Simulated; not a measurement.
# CoN2C2S2, a composed functional: a self-consistent calculation at fixed positions

Program: an electronic-structure code (development build), plane waves with its own PAW datasets. The cell is strained, with displaced atoms. It was generated, and needn't be a real material.

## Input

Lengths are in Å, energies in eV and positions fractional. Keys for the starting density, mixing and convergence are left out.

```yaml
crystal:
  lattice:
    - [-0.040596, 3.727811, 0.065708]
    - [5.349068, -1.921985, -0.052971]
    - [1.767508, -0.123357, -6.022151]
  atoms:
    - { symbol: Co, position: [0.051132, 0.007068, 0.006152] }
    - { symbol: "N", position: [0.868744, 0.716672, 0.84565] }
    - { symbol: "N", position: [0.143055, 0.270256, 0.160452] }
    - { symbol: C, position: [0.755859, 0.528185, 0.778937] }
    - { symbol: C, position: [0.234833, 0.491456, 0.217051] }
    - { symbol: S, position: [0.610373, 0.228342, 0.751767] }
    - { symbol: S, position: [0.383711, 0.742943, 0.265862] }
kpoints:
  mp_grid: { grid: [3, 2, 2], shift: [0, 0, 0] }
magnetization:
  spin_polarized: false
scf:
  occupations: { method: fermi_dirac }
hamiltonian:
  pseudopotentials: { kind: paw }
  xc:
    exchange: hjs_pbesol
    correlation: pbesol
    exx: { coeff: 0.232, omega: 0.21 }
basis:
  ecutwfc: 420
```

## Result

The hybrid ran on the mesh above. Its free energy and density were then corrected to a 5×4×3 mesh, by adding the change that a PBEsol run showed between the two meshes.

- Free energy: -8131.2336 eV per cell, -1161.6048 eV per atom (its zero depends on the PAW datasets)
- Valence electrons: 47
- k-points at the start of the run: 8
- Spin: not polarised

Electrons near each atom are the smooth valence density's integral over a sphere (radii in Å: Co 1.39, N 1.02, C 1.06, S 1.32). The spheres may overlap, only waves up to 11 Å⁻¹ are summed, and the values aren't ionic charges.

| Atom | Electrons |
|---|---|
| Co 1 | 16.59 |
| N 2 | 5.25 |
| N 3 | 5.02 |
| C 4 | 4.71 |
| C 5 | 4.64 |
| S 6 | 5.61 |
| S 7 | 6.02 |

Long-wave Fourier components of the smooth valence density, as its integral over the cell times exp(-iG·r), in electrons:

| h k l | d, Å | Re | Im |
|---|---|---|---|
| 0 0 1 | 6.013 | 21.4 | -0.70 |
| 0 1 0 | 5.107 | 7.64 | -0.40 |
| 0 1 1 | 4.591 | 13.2 | -0.98 |
| 1 -1 0 | 3.512 | 13.6 | -3.70 |
| 1 0 0 | 3.488 | 13.1 | -4.55 |
| 0 1 -1 | 3.439 | 12.1 | -0.66 |
| 1 -1 -1 | 3.222 | 1.96 | -3.26 |
| 1 0 1 | 3.105 | 2.24 | -4.41 |
| 0 0 2 | 3.006 | 0.83 | -0.39 |
| 0 1 2 | 2.990 | 10.1 | -1.74 |
| 1 0 -1 | 2.936 | 26.0 | -3.31 |
| 1 -1 1 | 2.874 | 25.6 | -4.41 |
| 0 2 1 | 2.636 | 12.3 | -1.76 |
| 1 -2 -1 | 2.554 | 6.74 | -0.91 |

This state isn't known to be the ground state.
